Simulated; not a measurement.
# PtSnHf, r2SCAN: a self-consistent calculation at fixed positions

Program: an electronic-structure code (development build), plane waves with its own PAW datasets. The cell matches entry 1522662 of the Crystallography Open Database, at 1.047 times its volume per atom.

## Input

Lengths are in Å, energies in eV and positions fractional. Keys for the starting density, mixing and convergence are left out.

```yaml
crystal:
  lattice:
    - [0.0, 3.203832, 3.203832]
    - [3.203832, 0.0, 3.203832]
    - [3.203832, 3.203832, 0.0]
  atoms:
    - { symbol: Pt, position: [0.5, 0.5, 0.5] }
    - { symbol: Sn, position: [0.0, 0.0, 0.0] }
    - { symbol: Hf, position: [0.25, 0.25, 0.25] }
kpoints:
  mp_grid: { grid: [5, 5, 5], shift: [0.0, 0.0, 0.0] }
magnetization:
  spin_polarized: false
scf:
  occupations: { method: cold, width: 0.0414 }
  lower_state_search: "off"
hamiltonian:
  pseudopotentials: { kind: paw }
  xc: r2scan
basis:
  ecutwfc: 500
```

## Result

- Free energy: -34309.3138 eV per cell, -11436.4379 eV per atom (its zero depends on the PAW datasets)
- Energy extrapolated to zero smearing: -34309.3130 eV per cell
- Valence electrons: 58
- k-points at the start of the run: 10
- Spin: not polarised

Electrons near each atom are the smooth valence density's integral over a sphere (radii in Å: Pt 1.40, Sn 1.40, Hf 1.40). The spheres may overlap, only waves up to 11 Å⁻¹ are summed, and the values aren't ionic charges.

| Atom | Electrons |
|---|---|
| Pt 1 | 17.02 |
| Sn 2 | 12.47 |
| Hf 3 | 24.13 |

Long-wave Fourier components of the smooth valence density, as its integral over the cell times exp(-iG·r), in electrons:

| h k l | d, Å | Re | Im |
|---|---|---|---|
| 0 0 1 | 3.700 | -3.26 | -19.5 |
| 0 1 0 | 3.700 | -3.26 | -19.5 |
| 1 0 0 | 3.700 | -3.26 | -19.5 |
| 1 1 1 | 3.700 | -3.26 | 19.5 |
| 0 1 1 | 3.204 | 2.03 | 0.00 |
| 1 0 1 | 3.204 | 2.03 | 0.00 |
| 1 1 0 | 3.204 | 2.03 | 0.00 |
| 0 1 -1 | 2.265 | 27.7 | 0.00 |
| 1 0 -1 | 2.265 | 27.7 | 0.00 |
| 1 1 2 | 2.265 | 27.7 | 0.00 |
| 1 2 1 | 2.265 | 27.7 | 0.00 |
| 1 -1 0 | 2.265 | 27.7 | 0.00 |
| 2 1 1 | 2.265 | 27.7 | 0.00 |
| 0 1 2 | 1.932 | -0.99 | 11.6 |

This state isn't known to be the ground state.
